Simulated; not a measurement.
# C5O2SH10, r2SCAN: a self-consistent calculation at fixed positions

Program: an electronic-structure code (development build), plane waves with its own PAW datasets. The system is an isolated atom, molecule or cluster in a periodic box.

## Input

Lengths are in Å, energies in eV and positions fractional. Keys for the starting density, mixing and convergence are left out.

```yaml
crystal:
  lattice:
    - [12.998615, 0.0, 0.0]
    - [0.0, 15.047795, 0.0]
    - [0.0, 0.0, 16.146161]
  atoms:
    - { symbol: C, position: [0.541616595, 0.635088365, 0.489526172] }
    - { symbol: O, position: [0.487734931, 0.62185703, 0.408070556] }
    - { symbol: C, position: [0.556138387, 0.567255833, 0.352612588] }
    - { symbol: C, position: [0.497175731, 0.614418167, 0.551948749] }
    - { symbol: S, position: [0.379754612, 0.550784781, 0.554231074] }
    - { symbol: C, position: [0.427184446, 0.442375033, 0.529867008] }
    - { symbol: O, position: [0.510126863, 0.418420429, 0.594275484] }
    - { symbol: C, position: [0.461503535, 0.371959818, 0.659604223] }
    - { symbol: H, position: [0.611425364, 0.678966608, 0.485783496] }
    - { symbol: H, position: [0.52482505, 0.557271659, 0.299194628] }
    - { symbol: H, position: [0.62835697, 0.596806345, 0.350934397] }
    - { symbol: H, position: [0.571422594, 0.505140926, 0.389616456] }
    - { symbol: H, position: [0.546794889, 0.620411198, 0.608459186] }
    - { symbol: H, position: [0.462285809, 0.444205224, 0.467697934] }
    - { symbol: H, position: [0.37164303, 0.395094882, 0.533123036] }
    - { symbol: H, position: [0.417442028, 0.428466398, 0.685182445] }
    - { symbol: H, position: [0.520871204, 0.36586199, 0.700805372] }
    - { symbol: H, position: [0.424170733, 0.321033392, 0.645300893] }
kpoints:
  mp_grid: { grid: [1, 1, 1], shift: [0.0, 0.0, 0.0] }
magnetization:
  spin_polarized: false
scf:
  occupations: { method: cold, width: 0.1128 }
  lower_state_search: "off"
hamiltonian:
  pseudopotentials: { kind: paw }
  xc: r2scan
basis:
  ecutwfc: 500
```

## Result

- Free energy: -3455.8284 eV per cell, -191.9905 eV per atom (its zero depends on the PAW datasets)
- Energy extrapolated to zero smearing: -3455.8284 eV per cell
- Valence electrons: 48
- k-points at the start of the run: 1
- Spin: not polarised

Electrons near each atom are the smooth valence density's integral over a sphere (radii in Å: C 1.06, O 0.95, S 1.32, H 0.66). The spheres may overlap, only waves up to 11 Å⁻¹ are summed, and the values aren't ionic charges.

| Atom | Electrons |
|---|---|
| C 1 | 4.82 |
| O 2 | 5.81 |
| C 3 | 4.73 |
| C 4 | 4.78 |
| S 5 | 5.72 |
| C 6 | 4.52 |
| O 7 | 5.88 |
| C 8 | 5.03 |
| H 9 | 0.83 |
| H 10 | 1.05 |
| H 11 | 0.96 |
| H 12 | 0.85 |
| H 13 | 0.83 |
| H 14 | 0.87 |
| H 15 | 0.99 |
| H 16 | 0.87 |
| H 17 | 0.98 |
| H 18 | 1.11 |

Long-wave Fourier components of the smooth valence density, as its integral over the cell times exp(-iG·r), in electrons:

| h k l | d, Å | Re | Im |
|---|---|---|---|
| 0 0 1 | 16.146 | -38.0 | 4.75 |
| 0 1 0 | 15.048 | -37.9 | 5.53 |
| 1 0 0 | 12.999 | -43.0 | -4.04 |
| 0 1 1 | 11.008 | 38.8 | -9.44 |
| 0 1 -1 | 11.008 | 21.3 | -2.84 |
| 1 0 1 | 10.125 | 38.4 | -0.26 |
| 1 0 -1 | 10.125 | 29.2 | 8.00 |
| 1 1 0 | 9.837 | 31.0 | -1.01 |
| 1 -1 0 | 9.837 | 36.5 | 8.60 |
| 1 1 1 | 8.400 | -36.8 | 4.46 |
| 1 1 -1 | 8.400 | -12.6 | -1.11 |
| 1 -1 1 | 8.400 | -24.1 | -6.40 |
| 1 -1 -1 | 8.400 | -32.9 | -12.0 |
| 0 0 2 | 8.073 | 16.4 | -6.89 |

This state isn't known to be the ground state.
